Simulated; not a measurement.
# Ba2YO6Re, r2SCAN0: a self-consistent calculation at fixed positions

Program: an electronic-structure code (development build), plane waves with its own PAW datasets. The cell matches entry 1525765 of the Crystallography Open Database, at 1.046 times its volume per atom.

## Input

Lengths are in Å, energies in eV and positions fractional. Keys for the starting density, mixing and convergence are left out.

```yaml
crystal:
  lattice:
    - [0.0, 4.199961, 4.199961]
    - [4.199961, 0.0, 4.199961]
    - [4.199961, 4.199961, 0.0]
  atoms:
    - { symbol: Ba, position: [0.25, 0.25, 0.25] }
    - { symbol: Ba, position: [0.75, 0.75, 0.75] }
    - { symbol: "Y", position: [0.5, 0.5, 0.5] }
    - { symbol: O, position: [0.75, 0.25, 0.25] }
    - { symbol: O, position: [0.25, 0.75, 0.25] }
    - { symbol: O, position: [0.25, 0.75, 0.75] }
    - { symbol: O, position: [0.75, 0.25, 0.75] }
    - { symbol: O, position: [0.25, 0.25, 0.75] }
    - { symbol: O, position: [0.75, 0.75, 0.25] }
    - { symbol: Re, position: [0.0, 0.0, 0.0] }
kpoints:
  mp_grid: { grid: [2, 2, 2], shift: [0, 0, 0] }
magnetization:
  spin_polarized: false
scf:
  occupations: { method: fermi_dirac, width: 0.1101 }
hamiltonian:
  pseudopotentials: { kind: paw }
  xc: r2scan0
basis:
  ecutwfc: 500
```

## Result

The hybrid ran on the mesh above. Its free energy and density were then corrected to a 4×4×4 mesh, by adding the change that an r2SCAN run showed between the two meshes.

- Free energy: -30084.3593 eV per cell, -3008.4359 eV per atom (its zero depends on the PAW datasets)
- Valence electrons: 82
- k-points at the start of the run: 3
- Spin: not polarised

Electrons near each atom are the smooth valence density's integral over a sphere (radii in Å: Ba 1.40, Y 1.40, O 0.95, Re 1.40). The spheres may overlap, only waves up to 11 Å⁻¹ are summed, and the values aren't ionic charges.

| Atom | Electrons |
|---|---|
| Ba 1 | 7.34 |
| Ba 2 | 7.34 |
| Y 3 | 9.61 |
| O 4 | 5.73 |
| O 5 | 5.73 |
| O 6 | 5.73 |
| O 7 | 5.73 |
| O 8 | 5.73 |
| O 9 | 5.73 |
| Re 10 | 13.45 |

Long-wave Fourier components of the smooth valence density, as its integral over the cell times exp(-iG·r), in electrons:

| h k l | d, Å | Re | Im |
|---|---|---|---|
| 0 0 1 | 4.850 | 3.44 | 0.00 |
| 0 1 0 | 4.850 | 3.44 | 0.00 |
| 1 0 0 | 4.850 | 3.44 | 0.00 |
| 1 1 1 | 4.850 | 3.44 | 0.00 |
| 0 1 1 | 4.200 | 17.3 | 0.00 |
| 1 0 1 | 4.200 | 17.3 | 0.00 |
| 1 1 0 | 4.200 | 17.3 | 0.00 |
| 0 1 -1 | 2.970 | 10.8 | 0.00 |
| 1 0 -1 | 2.970 | 10.8 | 0.00 |
| 1 1 2 | 2.970 | 10.8 | 0.00 |
| 1 2 1 | 2.970 | 10.8 | 0.00 |
| 1 -1 0 | 2.970 | 10.8 | 0.00 |
| 2 1 1 | 2.970 | 10.8 | 0.00 |
| 0 1 2 | 2.533 | 2.24 | 0.00 |

This state isn't known to be the ground state.
